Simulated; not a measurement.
# O7Hg2NSe2, a composed functional: a self-consistent calculation at fixed positions

Program: an electronic-structure code (development build), plane waves with its own PAW datasets. The cell is a crystal's, with a point defect. It was generated, and needn't be a real material.

## Input

Lengths are in Å, energies in eV and positions fractional. Keys for the starting density, mixing and convergence are left out.

```yaml
crystal:
  lattice:
    - [6.959429, -0.02608, -0.01824]
    - [-0.019105, 5.114342, 0.062613]
    - [-0.013519, 0.063352, 5.152628]
  atoms:
    - { symbol: O, position: [0.995296, 0.643953, 0.439126] }
    - { symbol: O, position: [0.488481, 0.306728, 0.903992] }
    - { symbol: Hg, position: [0.010405, 0.854073, 0.010199] }
    - { symbol: Hg, position: [0.492632, 0.145679, 0.497139] }
    - { symbol: "N", position: [0.008888, 0.299859, 0.803625] }
    - { symbol: O, position: [0.49806, 0.678237, 0.295184] }
    - { symbol: Se, position: [0.006477, 0.3388, 0.481042] }
    - { symbol: Se, position: [0.500015, 0.652103, 0.990379] }
    - { symbol: O, position: [0.685813, 0.820239, 0.831777] }
    - { symbol: O, position: [0.801962, 0.177882, 0.336723] }
    - { symbol: O, position: [0.297957, 0.807214, 0.830742] }
    - { symbol: O, position: [0.196798, 0.190322, 0.335904] }
kpoints:
  mp_grid: { grid: [3, 4, 4], shift: [0.0, 0.5, 0.5] }
magnetization:
  spin_polarized: false
scf:
  occupations: { method: fermi_dirac }
  lower_state_search: "off"
hamiltonian:
  pseudopotentials: { kind: paw }
  xc: { exchange: rpw86, correlation: lyp }
basis:
  ecutwfc: 420
```

## Result

- Free energy: -43153.9782 eV per cell, -3596.1648 eV per atom (its zero depends on the PAW datasets)
- Energy extrapolated to zero smearing: -43153.8814 eV per cell
- Valence electrons: 119
- k-points at the start of the run: 24
- Spin: not polarised

Electrons near each atom are the smooth valence density's integral over a sphere (radii in Å: O 0.95, Hg 1.40, N 1.02, Se 1.40). The spheres may overlap, only waves up to 11 Å⁻¹ are summed, and the values aren't ionic charges.

| Atom | Electrons |
|---|---|
| O 1 | 5.83 |
| O 2 | 5.55 |
| Hg 3 | 18.28 |
| Hg 4 | 18.31 |
| N 5 | 4.82 |
| O 6 | 5.81 |
| Se 7 | 17.64 |
| Se 8 | 17.06 |
| O 9 | 5.61 |
| O 10 | 5.58 |
| O 11 | 5.60 |
| O 12 | 5.69 |

Long-wave Fourier components of the smooth valence density, as its integral over the cell times exp(-iG·r), in electrons:

| h k l | d, Å | Re | Im |
|---|---|---|---|
| 1 0 0 | 6.959 | -1.26 | -3.33 |
| 0 0 1 | 5.151 | -0.89 | -1.92 |
| 0 1 0 | 5.113 | 5.05 | -0.51 |
| 1 0 -1 | 4.151 | -4.42 | 4.48 |
| 1 -1 0 | 4.135 | 0.76 | 2.47 |
| 1 0 1 | 4.130 | -3.48 | -5.27 |
| 1 1 0 | 4.106 | -0.54 | -2.42 |
| 0 1 1 | 3.674 | -4.20 | 41.7 |
| 0 1 -1 | 3.585 | 5.86 | 39.9 |
| 2 0 0 | 3.480 | 53.3 | -1.58 |
| 1 -1 -1 | 3.261 | 27.2 | 1.82 |
| 1 1 1 | 3.237 | 29.9 | -2.20 |
| 1 -1 1 | 3.189 | 29.4 | -3.21 |
| 1 1 -1 | 3.185 | 32.5 | 2.72 |

This state isn't known to be the ground state.
